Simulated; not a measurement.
# Mg2B8Os6, r2SCAN: a self-consistent calculation at fixed positions

Program: an electronic-structure code (development build), plane waves with its own PAW datasets. The cell is disordered. It was generated, and needn't be a real material.

## Input

Lengths are in Å, energies in eV and positions fractional. Keys for the starting density, mixing and convergence are left out.

```yaml
crystal:
  lattice:
    - [5.859615, 0.870695, -1.080389]
    - [-0.096652, 5.28905, 0.825426]
    - [-0.044184, 0.031106, 5.685766]
  atoms:
    - { symbol: Mg, position: [0.169061, 0.719465, 0.826313] }
    - { symbol: Mg, position: [0.519843, 0.837531, 0.082725] }
    - { symbol: B, position: [0.538983, 0.41802, 0.173516] }
    - { symbol: B, position: [0.315855, 0.542006, 0.530307] }
    - { symbol: B, position: [0.600604, 0.591388, 0.440932] }
    - { symbol: B, position: [0.836143, 0.000461, 0.174302] }
    - { symbol: B, position: [0.085675, 0.178053, 0.566709] }
    - { symbol: B, position: [0.251535, 0.538222, 0.204345] }
    - { symbol: Os, position: [0.721324, 0.117126, 0.491406] }
    - { symbol: Os, position: [0.754986, 0.678507, 0.796982] }
    - { symbol: B, position: [0.104226, 0.794679, 0.315529] }
    - { symbol: B, position: [0.412266, 0.835384, 0.616019] }
    - { symbol: Os, position: [0.899964, 0.478421, 0.262918] }
    - { symbol: Os, position: [0.296725, 0.124967, 0.295881] }
    - { symbol: Os, position: [0.550185, 0.278327, 0.830815] }
    - { symbol: Os, position: [0.987986, 0.236718, 0.908941] }
kpoints:
  mp_grid: { grid: [3, 4, 4], shift: [0.0, 0.0, 0.0] }
magnetization:
  spin_polarized: false
scf:
  occupations: { method: fermi_dirac, width: 0.0113 }
  lower_state_search: "off"
hamiltonian:
  pseudopotentials: { kind: paw }
  xc: r2scan
basis:
  ecutwfc: 500
```

## Result

- Free energy: -73478.5113 eV per cell, -4592.4070 eV per atom (its zero depends on the PAW datasets)
- Energy extrapolated to zero smearing: -73478.5092 eV per cell
- Valence electrons: 140
- k-points at the start of the run: 26
- Spin: not polarised

Electrons near each atom are the smooth valence density's integral over a sphere (radii in Å: Mg 1.40, B 1.15, Os 1.40). The spheres may overlap, only waves up to 11 Å⁻¹ are summed, and the values aren't ionic charges.

| Atom | Electrons |
|---|---|
| Mg 1 | 9.56 |
| Mg 2 | 9.89 |
| B 3 | 3.24 |
| B 4 | 3.17 |
| B 5 | 2.99 |
| B 6 | 2.92 |
| B 7 | 2.93 |
| B 8 | 3.33 |
| Os 9 | 15.26 |
| Os 10 | 15.28 |
| B 11 | 3.11 |
| B 12 | 3.09 |
| Os 13 | 15.28 |
| Os 14 | 15.40 |
| Os 15 | 15.10 |
| Os 16 | 15.17 |

Long-wave Fourier components of the smooth valence density, as its integral over the cell times exp(-iG·r), in electrons:

| h k l | d, Å | Re | Im |
|---|---|---|---|
| 1 0 0 | 5.865 | -0.95 | 16.1 |
| 0 0 1 | 5.493 | 8.56 | 1.80 |
| 0 1 0 | 5.239 | -1.33 | -14.7 |
| 1 0 -1 | 4.497 | 14.0 | 0.48 |
| 0 1 1 | 4.191 | -13.8 | 1.20 |
| 1 1 0 | 4.190 | -8.01 | -9.82 |
| 1 -1 0 | 3.675 | -12.3 | -4.50 |
| 1 0 1 | 3.653 | -7.50 | -3.89 |
| 1 -1 -1 | 3.497 | 3.46 | -3.61 |
| 0 1 -1 | 3.488 | -1.06 | 9.43 |
| 1 1 -1 | 3.334 | 8.45 | -26.4 |
| 1 1 1 | 3.330 | -15.0 | 4.33 |
| 2 0 0 | 2.933 | -2.58 | -1.70 |
| 2 0 -1 | 2.841 | 2.79 | -4.89 |

This state isn't known to be the ground state.
